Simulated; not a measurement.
# NiO2Ag2, PBE: a self-consistent calculation at fixed positions

Program: an electronic-structure code (development build), plane waves with its own PAW datasets. The cell is a known structure type with other elements put in, at an estimated volume. It was generated, and needn't be a real material.

## Input

Lengths are in Å, energies in eV and positions fractional. Keys for the starting density, mixing and convergence are left out.

```yaml
crystal:
  lattice:
    - [0.0, 2.981755, 0.0]
    - [4.515435, 0.0, 0.0]
    - [2.257717, 1.490877, -4.905605]
  atoms:
    - { symbol: Ni, position: [0.0, 0.0, 0.0] }
    - { symbol: O, position: [0.3627, 0.8627, 0.2746] }
    - { symbol: O, position: [0.6373, 0.1373, 0.7254] }
    - { symbol: Ag, position: [0.35758, 0.35758, 0.28484] }
    - { symbol: Ag, position: [0.64242, 0.64242, 0.71516] }
kpoints:
  mp_grid: { grid: [6, 5, 4], shift: [0.0, 0.0, 0.5] }
magnetization:
  spin_polarized: false
scf:
  occupations: { method: fermi_dirac }
  lower_state_search: "off"
hamiltonian:
  pseudopotentials: { kind: paw }
  xc: pbe
basis:
  ecutwfc: 420
```

## Result

- Free energy: -22152.2336 eV per cell, -4430.4467 eV per atom (its zero depends on the PAW datasets)
- Energy extrapolated to zero smearing: -22152.2080 eV per cell
- Valence electrons: 68
- k-points at the start of the run: 60
- Spin: not polarised

Electrons near each atom are the smooth valence density's integral over a sphere (radii in Å: Ni 1.38, O 0.95, Ag 1.40). The spheres may overlap, only waves up to 11 Å⁻¹ are summed, and the values aren't ionic charges.

| Atom | Electrons |
|---|---|
| Ni 1 | 17.76 |
| O 2 | 5.55 |
| O 3 | 5.55 |
| Ag 4 | 17.96 |
| Ag 5 | 17.96 |

Long-wave Fourier components of the smooth valence density, as the integral over the cell of the density times exp(-iG·r), in electrons:

| h k l | d, Å | Re | Im |
|---|---|---|---|
| 0 0 1 | 4.906 | 7.34 | 0.00 |
| 0 1 1 | 4.102 | 2.98 | 0.00 |
| 0 1 0 | 4.102 | 2.98 | 0.00 |
| 1 0 0 | 2.853 | -7.52 | 0.00 |
| 1 0 1 | 2.853 | -7.52 | 0.00 |
| 0 1 2 | 2.649 | 26.3 | 0.00 |
| 0 1 -1 | 2.649 | 26.3 | 0.00 |
| 1 1 1 | 2.488 | 26.2 | 0.00 |
| 1 -1 0 | 2.488 | 26.2 | 0.00 |
| 0 0 2 | 2.453 | -14.3 | 0.00 |
| 0 2 1 | 2.258 | 38.0 | 0.00 |
| 1 1 0 | 2.219 | 8.28 | 0.00 |
| 1 1 2 | 2.219 | 8.28 | 0.00 |
| 1 -1 1 | 2.219 | 8.28 | 0.00 |

This state isn't known to be the ground state. Spin polarisation was switched off, and a magnetic state may lie much lower.
